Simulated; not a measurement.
# S8Rb8Mn4, r2SCAN: a self-consistent calculation at fixed positions

Program: an electronic-structure code (development build), plane waves with its own PAW datasets. The cell is strained, with displaced atoms. It was generated, and needn't be a real material.

## Input

Lengths are in Å, energies in eV and positions fractional. Keys for the starting density, mixing and convergence are left out.

```yaml
crystal:
  lattice:
    - [3.464169, 6.555847, 9.464144]
    - [7.174719, -0.095313, -0.02656]
    - [3.51114, 6.378238, -3.048843]
  atoms:
    - { symbol: S, position: [0.436792, 0.308074, 0.34431] }
    - { symbol: S, position: [0.938778, 0.29111, 0.853172] }
    - { symbol: S, position: [0.073052, 0.748641, 0.108579] }
    - { symbol: S, position: [0.560042, 0.666897, 0.66261] }
    - { symbol: S, position: [0.297222, 0.104919, 0.889415] }
    - { symbol: S, position: [0.790816, 0.125177, 0.402496] }
    - { symbol: S, position: [0.220177, 0.889307, 0.668688] }
    - { symbol: S, position: [0.699404, 0.897199, 0.080652] }
    - { symbol: Rb, position: [0.094379, 0.182657, 0.205718] }
    - { symbol: Rb, position: [0.58618, 0.161274, 0.712287] }
    - { symbol: Rb, position: [0.42058, 0.794046, 0.277437] }
    - { symbol: Rb, position: [0.941309, 0.808937, 0.744803] }
    - { symbol: Rb, position: [0.164544, 0.509801, 0.521872] }
    - { symbol: Rb, position: [0.658843, 0.523346, 0.017024] }
    - { symbol: Rb, position: [0.318462, 0.514655, 0.96431] }
    - { symbol: Rb, position: [0.811619, 0.522039, 0.462941] }
    - { symbol: Mn, position: [0.096761, 0.972619, 0.872008] }
    - { symbol: Mn, position: [0.634829, 0.99302, 0.354681] }
    - { symbol: Mn, position: [0.34765, 0.010414, 0.649096] }
    - { symbol: Mn, position: [0.890541, 0.997278, 0.110186] }
kpoints:
  mp_grid: { grid: [2, 3, 3], shift: [0.5, 0.0, 0.0] }
magnetization:
  spin_polarized: false
scf:
  occupations: { method: fermi_dirac }
  lower_state_search: "off"
hamiltonian:
  pseudopotentials: { kind: paw }
  xc: r2scan
basis:
  ecutwfc: 500
```

## Result

- Free energy: -49094.8634 eV per cell, -2454.7432 eV per atom (its zero depends on the PAW datasets)
- Energy extrapolated to zero smearing: -49094.5776 eV per cell
- Valence electrons: 180
- k-points at the start of the run: 9
- Spin: not polarised

Electrons near each atom are the smooth valence density's integral over a sphere (radii in Å: S 1.32, Rb 1.40, Mn 1.40). The spheres may overlap, only waves up to 11 Å⁻¹ are summed, and the values aren't ionic charges.

| Atom | Electrons |
|---|---|
| S 1 | 5.23 |
| S 2 | 5.34 |
| S 3 | 5.84 |
| S 4 | 5.23 |
| S 5 | 5.39 |
| S 6 | 5.27 |
| S 7 | 6.02 |
| S 8 | 5.29 |
| Rb 9 | 7.47 |
| Rb 10 | 7.50 |
| Rb 11 | 7.47 |
| Rb 12 | 7.49 |
| Rb 13 | 7.47 |
| Rb 14 | 7.50 |
| Rb 15 | 7.52 |
| Rb 16 | 7.49 |
| Mn 17 | 15.37 |
| Mn 18 | 14.02 |
| Mn 19 | 14.94 |
| Mn 20 | 14.26 |

Long-wave Fourier components of the smooth valence density, as its integral over the cell times exp(-iG·r), in electrons:

| h k l | d, Å | Re | Im |
|---|---|---|---|
| 1 0 0 | 11.389 | 3.54 | -1.90 |
| 0 0 1 | 7.007 | 5.85 | 5.27 |
| 1 0 1 | 6.467 | 50.4 | 1.37 |
| 0 1 0 | 6.345 | 46.9 | 5.67 |
| 1 1 1 | 6.203 | 46.2 | 3.11 |
| 1 1 0 | 6.045 | 8.13 | 1.24 |
| 0 1 1 | 6.016 | 3.73 | 6.25 |
| 2 0 0 | 5.694 | -3.10 | -4.21 |
| 1 0 -1 | 5.569 | -1.25 | -5.69 |
| 1 -1 0 | 5.148 | 6.07 | -2.35 |
| 2 1 1 | 5.014 | 5.92 | 0.32 |
| 2 0 1 | 4.829 | 6.61 | -1.38 |
| 1 -1 -1 | 4.730 | -3.08 | 3.37 |
| 2 1 0 | 4.698 | 7.17 | 1.69 |

This state isn't known to be the ground state.
